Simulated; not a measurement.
# C4OCl8, PBE: a self-consistent calculation at fixed positions

Program: an electronic-structure code (development build), plane waves with its own PAW datasets. The system is an isolated atom, molecule or cluster in a periodic box.

## Input

Lengths are in Å, energies in eV and positions fractional. Keys for the starting density, mixing and convergence are left out.

```yaml
crystal:
  lattice:
    - [18.4456, 0.0, 0.0]
    - [0.0, 15.414242, 0.0]
    - [0.0, 0.0, 14.855712]
  atoms:
    - { symbol: C, position: [0.428240011, 0.473249065, 0.486184117] }
    - { symbol: C, position: [0.387177196, 0.531158615, 0.526828397] }
    - { symbol: O, position: [0.496709988, 0.496805674, 0.455504381] }
    - { symbol: C, position: [0.556111999, 0.470784466, 0.510895948] }
    - { symbol: C, position: [0.621637893, 0.526211095, 0.489035961] }
    - { symbol: Cl, position: [0.398996376, 0.364142523, 0.474458757] }
    - { symbol: Cl, position: [0.300279363, 0.505751216, 0.567820433] }
    - { symbol: Cl, position: [0.416482706, 0.64066783, 0.539379496] }
    - { symbol: Cl, position: [0.577026562, 0.35933217, 0.490556406] }
    - { symbol: Cl, position: [0.533588797, 0.481299756, 0.627158029] }
    - { symbol: Cl, position: [0.699720637, 0.493385384, 0.557623906] }
    - { symbol: Cl, position: [0.646403202, 0.515639678, 0.372841971] }
    - { symbol: Cl, position: [0.60466199, 0.63767325, 0.509691272] }
kpoints:
  mp_grid: { grid: [1, 1, 1], shift: [0.0, 0.0, 0.0] }
magnetization:
  spin_polarized: false
scf:
  occupations: { method: fermi_dirac }
  lower_state_search: "off"
hamiltonian:
  pseudopotentials: { kind: paw }
  xc: pbe
basis:
  ecutwfc: 420
```

## Result

- Free energy: -10206.0598 eV per cell, -785.0815 eV per atom (its zero depends on the PAW datasets)
- Energy extrapolated to zero smearing: -10206.0598 eV per cell
- Valence electrons: 78
- k-points at the start of the run: 1
- Spin: not polarised

Electrons near each atom are the smooth valence density's integral over a sphere (radii in Å: C 1.06, O 0.95, Cl 1.28). The spheres may overlap, only waves up to 11 Å⁻¹ are summed, and the values aren't ionic charges.

| Atom | Electrons |
|---|---|
| C 1 | 4.75 |
| C 2 | 4.41 |
| O 3 | 5.95 |
| C 4 | 4.54 |
| C 5 | 4.23 |
| Cl 6 | 6.31 |
| Cl 7 | 6.31 |
| Cl 8 | 6.29 |
| Cl 9 | 6.34 |
| Cl 10 | 6.34 |
| Cl 11 | 6.27 |
| Cl 12 | 6.31 |
| Cl 13 | 6.33 |

Long-wave Fourier components of the smooth valence density, as its integral over the cell times exp(-iG·r), in electrons:

| h k l | d, Å | Re | Im |
|---|---|---|---|
| 1 0 0 | 18.446 | -57.1 | 6.47 |
| 0 1 0 | 15.414 | -65.9 | -0.20 |
| 0 0 1 | 14.856 | -70.0 | 4.46 |
| 1 1 0 | 11.828 | 46.4 | -5.40 |
| 1 -1 0 | 11.828 | 48.3 | -7.13 |
| 1 0 1 | 11.570 | 55.0 | -7.10 |
| 1 0 -1 | 11.570 | 47.8 | -2.07 |
| 0 1 1 | 10.697 | 56.8 | -3.81 |
| 0 1 -1 | 10.697 | 60.3 | 4.33 |
| 1 1 1 | 9.253 | -43.4 | 7.35 |
| 1 1 -1 | 9.253 | -39.4 | -0.18 |
| 1 -1 1 | 9.253 | -48.1 | 5.85 |
| 1 -1 -1 | 9.253 | -38.3 | 4.58 |
| 2 0 0 | 9.223 | 15.8 | -7.95 |

This state isn't known to be the ground state.
